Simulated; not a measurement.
# Lu3Mg3ZnAgF3, a composed functional: a self-consistent calculation at fixed positions

Program: an electronic-structure code (development build), plane waves with its own PAW datasets. The cell is a stack of two films. It was generated, and needn't be a real material.

## Input

Lengths are in Å, energies in eV and positions fractional. Keys for the starting density, mixing and convergence are left out.

```yaml
crystal:
  lattice:
    - [3.858294, -0.020688, 0.013264]
    - [0.020688, -3.707806, 0.028364]
    - [0.053359, -0.114105, 15.50247]
  atoms:
    - { symbol: Lu, position: [0.066684, 0.962496, 0.18199] }
    - { symbol: Lu, position: [0.043917, 0.94985, 0.411478] }
    - { symbol: Lu, position: [0.046815, 0.070159, 0.614243] }
    - { symbol: Mg, position: [0.522892, 0.543229, 0.052992] }
    - { symbol: Mg, position: [0.491767, 0.505794, 0.29214] }
    - { symbol: Mg, position: [0.510551, 0.512256, 0.506872] }
    - { symbol: Zn, position: [0.379204, 0.61424, 0.760878] }
    - { symbol: Ag, position: [0.914005, 0.080033, 0.899306] }
    - { symbol: F, position: [0.322158, 0.551488, 0.889132] }
    - { symbol: F, position: [0.398973, 0.08443, 0.764362] }
    - { symbol: F, position: [0.899259, 0.637919, 0.782387] }
kpoints:
  mp_grid: { grid: [5, 5, 2], shift: [0.5, 0.0, 0.0] }
magnetization:
  spin_polarized: false
scf:
  occupations: { method: gaussian, width: 0.1506 }
  lower_state_search: "off"
hamiltonian:
  pseudopotentials: { kind: paw }
  xc: { exchange: { rpbe: 0.52, b88: 0.48 }, correlation: pbe }
basis:
  ecutwfc: 420
```

## Result

- Free energy: -63403.7704 eV per cell, -5763.9791 eV per atom (its zero depends on the PAW datasets)
- Energy extrapolated to zero smearing: -63403.7321 eV per cell
- Valence electrons: 157
- k-points at the start of the run: 26
- Spin: not polarised

Electrons near each atom are the smooth valence density's integral over a sphere (radii in Å: Lu 1.40, Mg 1.40, Zn 1.40, Ag 1.40, F 0.96). The spheres may overlap, only waves up to 11 Å⁻¹ are summed, and the values aren't ionic charges.

| Atom | Electrons |
|---|---|
| Lu 1 | 22.79 |
| Lu 2 | 22.89 |
| Lu 3 | 22.78 |
| Mg 4 | 8.74 |
| Mg 5 | 9.02 |
| Mg 6 | 9.13 |
| Zn 7 | 12.39 |
| Ag 8 | 17.79 |
| F 9 | 6.70 |
| F 10 | 6.81 |
| F 11 | 6.75 |

Long-wave Fourier components of the smooth valence density, as its integral over the cell times exp(-iG·r), in electrons:

| h k l | d, Å | Re | Im |
|---|---|---|---|
| 0 0 1 | 15.501 | -9.05 | 9.53 |
| 0 0 2 | 7.750 | -10.6 | 7.50 |
| 0 0 3 | 5.167 | -20.6 | 2.21 |
| 0 0 4 | 3.875 | -18.6 | 15.0 |
| 1 0 0 | 3.858 | 34.5 | -22.1 |
| 1 0 1 | 3.750 | -12.3 | 2.78 |
| 1 0 -1 | 3.738 | -10.8 | 13.1 |
| 0 1 0 | 3.707 | 32.1 | 7.89 |
| 0 1 1 | 3.618 | -4.08 | -6.26 |
| 0 1 -1 | 3.594 | -21.3 | 8.46 |
| 1 0 2 | 3.463 | -4.74 | 7.48 |
| 1 0 -2 | 3.445 | 9.47 | 15.0 |
| 0 1 2 | 3.364 | -6.27 | -16.3 |
| 0 1 -2 | 3.325 | 5.52 | 0.08 |

This state isn't known to be the ground state.
